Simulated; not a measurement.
# Cu3NbS4, r2SCAN with spin-orbit coupling: a self-consistent calculation at fixed positions

Program: an electronic-structure code (development build), plane waves with its own PAW datasets. The cell is strained, with displaced atoms. It was generated, and needn't be a real material.

## Input

Lengths are in Å, energies in eV and positions fractional. Keys for the starting density, mixing and convergence are left out.

```yaml
crystal:
  lattice:
    - [5.549304, -0.196804, -0.198629]
    - [-0.196804, 5.467976, -0.067936]
    - [-0.198629, -0.067936, 5.746303]
  atoms:
    - { symbol: Cu, position: [0.520116, 0.036601, 0.030802], spin: 1, spin_axis: [-0.03454, -0.01181, 0.99933] }
    - { symbol: Cu, position: [0.969243, 0.461329, 0.033935], spin: 1, spin_axis: [-0.03454, -0.01181, 0.99933] }
    - { symbol: Cu, position: [0.018701, 0.012372, 0.483383], spin: 1, spin_axis: [-0.03454, -0.01181, 0.99933] }
    - { symbol: Nb, position: [0.979697, 0.002527, 0.945132], spin: 1, spin_axis: [-0.03454, -0.01181, 0.99933] }
    - { symbol: S, position: [0.244193, 0.263381, 0.272548] }
    - { symbol: S, position: [0.247195, 0.745609, 0.731431] }
    - { symbol: S, position: [0.752237, 0.749872, 0.232064] }
    - { symbol: S, position: [0.769642, 0.248691, 0.733055] }
kpoints:
  mp_grid: { grid: [3, 4, 3], shift: [0.5, 0.0, 0.5] }
magnetization:
  noncollinear: true
  spin_orbit: true
scf:
  occupations: { method: fermi_dirac }
hamiltonian:
  pseudopotentials: { kind: paw_fr }
  xc: r2scan
basis:
  ecutwfc: 500
```

## Result

- Free energy: -28072.8281 eV per cell, -3509.1035 eV per atom (its zero depends on the PAW datasets)
- Energy extrapolated to zero smearing: -28072.8277 eV per cell
- Valence electrons: 94
- k-points at the start of the run: 36
- Spin: spinor wavefunctions, with every site's spin moment under 0.01 μB

Electrons near each atom are the smooth valence density's integral over a sphere (radii in Å: Cu 1.40, Nb 1.40, S 1.32). The spheres may overlap, only waves up to 11 Å⁻¹ are summed, and the values aren't ionic charges.

| Atom | Electrons |
|---|---|
| Cu 1 | 18.40 |
| Cu 2 | 18.69 |
| Cu 3 | 18.67 |
| Nb 4 | 11.49 |
| S 5 | 5.34 |
| S 6 | 5.23 |
| S 7 | 5.35 |
| S 8 | 5.56 |

Long-wave Fourier components of the smooth valence density, as the integral over the cell of the density times exp(-iG·r), in electrons:

| h k l | d, Å | Re | Im |
|---|---|---|---|
| 0 0 1 | 5.734 | 25.5 | -5.32 |
| 1 0 0 | 5.528 | 28.2 | 4.70 |
| 0 1 0 | 5.456 | 27.1 | -9.56 |
| 1 0 -1 | 4.130 | -8.68 | 7.73 |
| 1 -1 0 | 4.032 | -7.48 | 0.76 |
| 0 1 -1 | 4.009 | -6.11 | -7.24 |
| 0 1 1 | 3.898 | -9.31 | -3.63 |
| 1 0 1 | 3.845 | -7.66 | 10.1 |
| 1 1 0 | 3.749 | -5.42 | -3.39 |
| 1 -1 -1 | 3.349 | -36.6 | 6.03 |
| 1 -1 1 | 3.251 | -37.7 | -4.03 |
| 1 1 -1 | 3.240 | -35.0 | -15.6 |
| 1 1 1 | 3.045 | -35.3 | 19.3 |
| 0 0 2 | 2.867 | 35.8 | -5.19 |

This state isn't known to be the ground state.
